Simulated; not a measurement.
# Co2Na2F6, PBE: a self-consistent calculation at fixed positions

Program: an electronic-structure code (development build), plane waves with its own PAW datasets. The cell is a known structure type with other elements put in, then strained and with its atoms displaced. It was generated, and needn't be a real material.

## Input

Lengths are in Å, energies in eV and positions fractional. Keys for the starting density, mixing and convergence are left out.

```yaml
crystal:
  lattice:
    - [3.049389, 0.013559, 0.044029]
    - [1.502196, -4.897518, 0.168713]
    - [-0.107462, 0.215779, -7.483724]
  atoms:
    - { symbol: Co, position: [0.007372, 0.002368, 0.993278] }
    - { symbol: Co, position: [0.012955, 0.00317, 0.491187] }
    - { symbol: Na, position: [0.23116, 0.487556, 0.750894] }
    - { symbol: Na, position: [0.767676, 0.50286, 0.248285] }
    - { symbol: F, position: [0.963721, 0.147372, 0.750603] }
    - { symbol: F, position: [0.060822, 0.853753, 0.242638] }
    - { symbol: F, position: [0.618521, 0.767891, 0.940578] }
    - { symbol: F, position: [0.336065, 0.248594, 0.444071] }
    - { symbol: F, position: [0.36747, 0.254989, 0.04671] }
    - { symbol: F, position: [0.633424, 0.737321, 0.558239] }
kpoints:
  mp_grid: { grid: [6, 4, 3], shift: [0.0, 0.0, 0.5] }
magnetization:
  spin_polarized: false
scf:
  occupations: { method: fermi_dirac }
  lower_state_search: "off"
hamiltonian:
  pseudopotentials: { kind: paw }
  xc: pbe
basis:
  ecutwfc: 420
```

## Result

- Free energy: -18077.6403 eV per cell, -1807.7640 eV per atom (its zero depends on the PAW datasets)
- Energy extrapolated to zero smearing: -18077.4853 eV per cell
- Valence electrons: 94
- k-points at the start of the run: 38
- Spin: not polarised

Electrons near each atom are the smooth valence density's integral over a sphere (radii in Å: Co 1.39, Na 1.40, F 0.96). The spheres may overlap, only waves up to 11 Å⁻¹ are summed, and the values aren't ionic charges.

| Atom | Electrons |
|---|---|
| Co 1 | 17.03 |
| Co 2 | 16.87 |
| Na 3 | 8.39 |
| Na 4 | 8.36 |
| F 5 | 6.72 |
| F 6 | 6.72 |
| F 7 | 6.74 |
| F 8 | 6.73 |
| F 9 | 6.72 |
| F 10 | 6.69 |

Long-wave Fourier components of the smooth valence density, as its integral over the cell times exp(-iG·r), in electrons:

| h k l | d, Å | Re | Im |
|---|---|---|---|
| 0 0 1 | 7.471 | 0.57 | 0.42 |
| 0 1 0 | 4.898 | 22.0 | -1.05 |
| 0 1 -1 | 4.212 | -1.29 | 0.20 |
| 0 1 1 | 3.990 | 3.16 | 0.02 |
| 0 0 2 | 3.736 | 19.2 | 2.68 |
| 0 1 -2 | 3.058 | 30.8 | -3.76 |
| 1 0 0 | 2.919 | 22.4 | -3.31 |
| 1 1 0 | 2.902 | 14.8 | -3.75 |
| 0 1 2 | 2.889 | 31.9 | 2.36 |
| 1 1 -1 | 2.748 | 2.71 | 3.07 |
| 1 0 -1 | 2.729 | -5.11 | 1.10 |
| 1 0 1 | 2.709 | 3.41 | -0.04 |
| 1 1 1 | 2.665 | -1.59 | 0.75 |
| 0 0 3 | 2.490 | -0.41 | 0.21 |

This state isn't known to be the ground state.
